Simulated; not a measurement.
# Ca2W2O8, PBE: a self-consistent calculation at fixed positions

Program: an electronic-structure code (development build), plane waves with its own PAW datasets. The cell matches entry 9009626 of the Crystallography Open Database, at 1.007 times its volume per atom.

## Input

Lengths are in Å, energies in eV and positions fractional. Keys for the starting density, mixing and convergence are left out.

```yaml
crystal:
  lattice:
    - [0.0, 5.254737, 0.0]
    - [5.254737, 0.0, 0.0]
    - [2.627368, 2.627368, -5.699689]
  atoms:
    - { symbol: Ca, position: [0.875, 0.625, 0.75] }
    - { symbol: Ca, position: [0.125, 0.375, 0.25] }
    - { symbol: W, position: [0.375, 0.125, 0.75] }
    - { symbol: W, position: [0.625, 0.875, 0.25] }
    - { symbol: O, position: [0.2192, 0.3613, 0.5788] }
    - { symbol: O, position: [0.8613, 0.202, 0.0788] }
    - { symbol: O, position: [0.702, 0.0599, 0.5788] }
    - { symbol: O, position: [0.5599, 0.7192, 0.0788] }
    - { symbol: O, position: [0.7808, 0.6387, 0.4212] }
    - { symbol: O, position: [0.1387, 0.798, 0.9212] }
    - { symbol: O, position: [0.298, 0.9401, 0.4212] }
    - { symbol: O, position: [0.4401, 0.2808, 0.9212] }
kpoints:
  mp_grid: { grid: [4, 4, 3], shift: [0.5, 0.5, 0.5] }
magnetization:
  spin_polarized: false
scf:
  occupations: { method: fermi_dirac }
  lower_state_search: "off"
hamiltonian:
  pseudopotentials: { kind: paw }
  xc: pbe
basis:
  ecutwfc: 420
```

## Result

- Free energy: -28954.9788 eV per cell, -2412.9149 eV per atom (its zero depends on the PAW datasets)
- Energy extrapolated to zero smearing: -28954.9788 eV per cell
- Valence electrons: 96
- k-points at the start of the run: 24
- Spin: not polarised

Electrons near each atom are the smooth valence density's integral over a sphere (radii in Å: Ca 1.40, W 1.40, O 0.95). The spheres may overlap, only waves up to 11 Å⁻¹ are summed, and the values aren't ionic charges.

| Atom | Electrons |
|---|---|
| Ca 1 | 8.45 |
| Ca 2 | 8.45 |
| W 3 | 14.02 |
| W 4 | 14.02 |
| O 5 | 5.79 |
| O 6 | 5.79 |
| O 7 | 5.79 |
| O 8 | 5.79 |
| O 9 | 5.79 |
| O 10 | 5.79 |
| O 11 | 5.79 |
| O 12 | 5.79 |

Long-wave Fourier components of the smooth valence density, as its integral over the cell times exp(-iG·r), in electrons:

| h k l | d, Å | Re | Im |
|---|---|---|---|
| 0 1 0 | 4.772 | 8.10 | 0.00 |
| 1 0 0 | 4.772 | -8.10 | 0.00 |
| 0 1 1 | 4.772 | 8.10 | 0.00 |
| 1 0 1 | 4.772 | 8.10 | 0.00 |
| 1 1 2 | 3.113 | 27.0 | 0.00 |
| 1 -1 1 | 3.113 | 27.0 | 0.00 |
| 1 -1 -1 | 3.113 | -27.0 | 0.00 |
| 1 1 0 | 3.113 | -27.0 | 0.00 |
| 0 1 -1 | 3.079 | -8.79 | 0.00 |
| 1 0 -1 | 3.079 | -8.79 | 0.00 |
| 0 1 2 | 3.079 | -8.79 | 0.00 |
| 1 0 2 | 3.079 | 8.79 | 0.00 |
| 0 0 2 | 2.850 | -5.24 | 0.00 |
| 0 2 1 | 2.627 | 0.83 | 0.00 |

This state isn't known to be the ground state.
